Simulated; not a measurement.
# H6Pd3Lu2Ru2Sb4, PBE: a self-consistent calculation at fixed positions

Program: an electronic-structure code (development build), plane waves with its own PAW datasets. The cell is a stack of two films. It was generated, and needn't be a real material.

## Input

Lengths are in Å, energies in eV and positions fractional. Keys for the starting density, mixing and convergence are left out.

```yaml
crystal:
  lattice:
    - [5.892961, 0.015772, -0.003898]
    - [-0.008922, -3.350238, -0.005648]
    - [-0.008676, 0.022218, 13.220657]
  atoms:
    - { symbol: H, position: [0.607273, 0.818912, 0.01634] }
    - { symbol: H, position: [0.710303, 0.851877, 0.409481] }
    - { symbol: H, position: [0.227133, 0.778365, 0.16296] }
    - { symbol: H, position: [0.055481, 0.776733, 0.265684] }
    - { symbol: Pd, position: [0.094099, 0.86179, 0.442892] }
    - { symbol: H, position: [0.557237, 0.823745, 0.162123] }
    - { symbol: H, position: [0.778414, 0.795457, 0.27316] }
    - { symbol: Pd, position: [0.406827, 0.323633, 0.088608] }
    - { symbol: Pd, position: [0.899621, 0.271395, 0.349156] }
    - { symbol: Lu, position: [0.391057, 0.306764, 0.330415] }
    - { symbol: Lu, position: [0.886184, 0.337714, 0.120684] }
    - { symbol: Ru, position: [0.273769, 0.151956, 0.593223] }
    - { symbol: Ru, position: [0.804113, 0.652926, 0.841735] }
    - { symbol: Sb, position: [0.466474, 0.144447, 0.77131] }
    - { symbol: Sb, position: [0.126954, 0.112871, 0.901473] }
    - { symbol: Sb, position: [0.936516, 0.599824, 0.665976] }
    - { symbol: Sb, position: [0.62693, 0.682961, 0.533129] }
kpoints:
  mp_grid: { grid: [3, 5, 2], shift: [0.5, 0.0, 0.0] }
magnetization:
  spin_polarized: false
scf:
  occupations: { method: fermi_dirac }
  lower_state_search: "off"
hamiltonian:
  pseudopotentials: { kind: paw }
  xc: pbe
basis:
  ecutwfc: 420
```

## Result

- Free energy: -88169.0665 eV per cell, -5186.4157 eV per atom (its zero depends on the PAW datasets)
- Energy extrapolated to zero smearing: -88168.9485 eV per cell
- Valence electrons: 202
- k-points at the start of the run: 16
- Spin: not polarised

Electrons near each atom are the smooth valence density's integral over a sphere (radii in Å: H 0.66, Pd 1.40, Lu 1.40, Ru 1.40, Sb 1.40). The spheres may overlap, only waves up to 11 Å⁻¹ are summed, and the values aren't ionic charges.

| Atom | Electrons |
|---|---|
| H 1 | 0.52 |
| H 2 | 0.65 |
| H 3 | 0.54 |
| H 4 | 0.53 |
| Pd 5 | 17.77 |
| H 6 | 0.54 |
| H 7 | 0.56 |
| Pd 8 | 17.14 |
| Pd 9 | 17.73 |
| Lu 10 | 22.84 |
| Lu 11 | 22.76 |
| Ru 12 | 15.18 |
| Ru 13 | 15.20 |
| Sb 14 | 13.23 |
| Sb 15 | 13.24 |
| Sb 16 | 13.34 |
| Sb 17 | 13.32 |

Long-wave Fourier components of the smooth valence density, as its integral over the cell times exp(-iG·r), in electrons:

| h k l | d, Å | Re | Im |
|---|---|---|---|
| 0 0 1 | 13.221 | -17.2 | -12.0 |
| 0 0 2 | 6.610 | -0.89 | 6.64 |
| 1 0 0 | 5.893 | 13.6 | -4.81 |
| 1 0 -1 | 5.385 | 4.20 | 12.3 |
| 1 0 1 | 5.380 | -2.53 | 10.6 |
| 0 0 3 | 4.407 | -2.98 | -24.2 |
| 1 0 -2 | 4.402 | 0.04 | -15.2 |
| 1 0 2 | 4.396 | 12.6 | -2.87 |
| 1 0 -3 | 3.531 | -13.2 | -16.9 |
| 1 0 3 | 3.527 | 4.23 | -19.9 |
| 0 1 0 | 3.350 | -12.0 | -42.3 |
| 0 0 4 | 3.305 | -53.3 | -35.6 |
| 0 1 -1 | 3.250 | 24.2 | -32.2 |
| 0 1 1 | 3.245 | -41.8 | -5.48 |

This state isn't known to be the ground state.
